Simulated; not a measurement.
# EuS2Rb, a composed functional: a self-consistent calculation at fixed positions

Program: an electronic-structure code (development build), plane waves with its own PAW datasets. The cell is strained, with displaced atoms. It was generated, and needn't be a real material.

## Input

Lengths are in Å, energies in eV and positions fractional. Keys for the starting density, mixing and convergence are left out.

```yaml
crystal:
  lattice:
    - [2.131405, 3.541852, -0.082241]
    - [-2.140833, 3.547295, -0.0834]
    - [-2.135547, 1.007394, 7.389946]
  atoms:
    - { symbol: Eu, position: [0.512786, 0.995811, 0.497093] }
    - { symbol: S, position: [0.185173, 0.577265, 0.722756] }
    - { symbol: S, position: [0.793582, 0.503193, 0.301037] }
    - { symbol: Rb, position: [0.962624, 0.064836, 0.96407] }
kpoints:
  mp_grid: { grid: [5, 5, 3], shift: [0.5, 0.5, 0.0] }
magnetization:
  spin_polarized: false
scf:
  occupations: { method: fermi_dirac }
  lower_state_search: standard
hamiltonian:
  pseudopotentials: { kind: paw }
  xc: { exchange: r2scan, correlation: pbesol }
basis:
  ecutwfc: 500
```

## Result

- Free energy: -13894.0216 eV per cell, -3473.5054 eV per atom (its zero depends on the PAW datasets)
- Energy extrapolated to zero smearing: -13894.0211 eV per cell
- Valence electrons: 38
- k-points at the start of the run: 38
- Spin: not polarised

Electrons near each atom are the smooth valence density's integral over a sphere (radii in Å: Eu 1.40, S 1.32, Rb 1.40). The spheres may overlap, only waves up to 11 Å⁻¹ are summed, and the values aren't ionic charges.

| Atom | Electrons |
|---|---|
| Eu 1 | 14.57 |
| S 2 | 5.42 |
| S 3 | 5.39 |
| Rb 4 | 7.53 |

Long-wave Fourier components of the smooth valence density, as its integral over the cell times exp(-iG·r), in electrons:

| h k l | d, Å | Re | Im |
|---|---|---|---|
| 0 0 1 | 7.412 | -10.1 | 1.65 |
| 0 0 2 | 3.706 | 9.54 | 3.65 |
| 0 1 1 | 3.599 | -5.81 | -1.48 |
| 1 0 0 | 3.592 | -3.51 | 2.22 |
| 1 1 0 | 3.523 | -6.57 | -0.13 |
| 0 1 0 | 3.505 | 8.89 | 0.00 |
| 1 0 -1 | 3.496 | 8.92 | -2.00 |
| 1 1 1 | 3.329 | 9.35 | 1.43 |
| 1 1 -1 | 3.053 | 19.2 | -2.95 |
| 0 1 2 | 3.024 | 18.7 | -1.35 |
| 1 0 1 | 3.021 | 17.9 | 1.25 |
| 0 1 -1 | 2.862 | -3.69 | -2.82 |
| 1 0 -2 | 2.857 | -4.47 | 0.44 |
| 1 1 2 | 2.709 | -2.83 | 0.27 |

This state isn't known to be the ground state.
